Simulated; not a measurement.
# Na2Cl8Zr3, r2SCAN: a self-consistent calculation at fixed positions

Program: an electronic-structure code (development build), plane waves with its own PAW datasets. The cell is a known structure type with other elements put in, at an estimated volume. It was generated, and needn't be a real material.

## Input

Lengths are in Å, energies in eV and positions fractional. Keys for the starting density, mixing and convergence are left out.

```yaml
crystal:
  lattice:
    - [7.459112, 0.0, 0.0]
    - [-3.729556, 6.459785, 0.0]
    - [-3.729556, 2.153262, 6.532792]
  atoms:
    - { symbol: Na, position: [0.157, 0.843, 0.471] }
    - { symbol: Na, position: [0.843, 0.157, 0.529] }
    - { symbol: Cl, position: [0.9039, 0.0961, 0.2156] }
    - { symbol: Cl, position: [0.9039, 0.5922, 0.2156] }
    - { symbol: Cl, position: [0.4078, 0.0961, 0.2156] }
    - { symbol: Cl, position: [0.0961, 0.9039, 0.7844] }
    - { symbol: Cl, position: [0.5922, 0.9039, 0.7844] }
    - { symbol: Cl, position: [0.0961, 0.4078, 0.7844] }
    - { symbol: Zr, position: [0.5, 0.0, 0.0] }
    - { symbol: Zr, position: [0.0, 0.5, 0.0] }
    - { symbol: Zr, position: [0.5, 0.5, 0.0] }
    - { symbol: Cl, position: [0.4072, 0.5928, 0.2216] }
    - { symbol: Cl, position: [0.5928, 0.4072, 0.7784] }
kpoints:
  mp_grid: { grid: [3, 3, 3], shift: [0.0, 0.0, 0.5] }
magnetization:
  spin_polarized: false
scf:
  occupations: { method: gaussian, width: 0.0682 }
  lower_state_search: "off"
hamiltonian:
  pseudopotentials: { kind: paw }
  xc: r2scan
basis:
  ecutwfc: 500
```

## Result

- Free energy: -24252.5506 eV per cell, -1865.5808 eV per atom (its zero depends on the PAW datasets)
- Energy extrapolated to zero smearing: -24252.5506 eV per cell
- Valence electrons: 110
- k-points at the start of the run: 6
- Spin: not polarised

Electrons near each atom are the smooth valence density's integral over a sphere (radii in Å: Na 1.40, Cl 1.28, Zr 1.40). The spheres may overlap, only waves up to 11 Å⁻¹ are summed, and the values aren't ionic charges.

| Atom | Electrons |
|---|---|
| Na 1 | 8.22 |
| Na 2 | 8.22 |
| Cl 3 | 6.33 |
| Cl 4 | 6.33 |
| Cl 5 | 6.33 |
| Cl 6 | 6.33 |
| Cl 7 | 6.33 |
| Cl 8 | 6.33 |
| Zr 9 | 10.08 |
| Zr 10 | 10.08 |
| Zr 11 | 10.08 |
| Cl 12 | 6.35 |
| Cl 13 | 6.35 |

Long-wave Fourier components of the smooth valence density, as its integral over the cell times exp(-iG·r), in electrons:

| h k l | d, Å | Re | Im |
|---|---|---|---|
| 0 0 1 | 6.533 | 24.0 | 0.00 |
| 1 0 0 | 6.135 | -1.25 | 0.00 |
| 1 -1 -1 | 6.135 | -1.25 | 0.00 |
| 0 1 0 | 6.135 | -1.25 | 0.00 |
| 1 -1 0 | 5.393 | -15.4 | 0.00 |
| 0 1 1 | 5.393 | -15.4 | 0.00 |
| 1 0 -1 | 5.393 | -15.4 | 0.00 |
| 0 1 -1 | 3.904 | -17.2 | 0.00 |
| 1 0 1 | 3.904 | -17.2 | 0.00 |
| 1 -1 -2 | 3.904 | -17.2 | 0.00 |
| 1 1 0 | 3.730 | 7.11 | 0.00 |
| 1 -2 -1 | 3.730 | 7.11 | 0.00 |
| 2 -1 -1 | 3.730 | 7.11 | 0.00 |
| 0 1 2 | 3.351 | -3.65 | 0.00 |

This state isn't known to be the ground state.
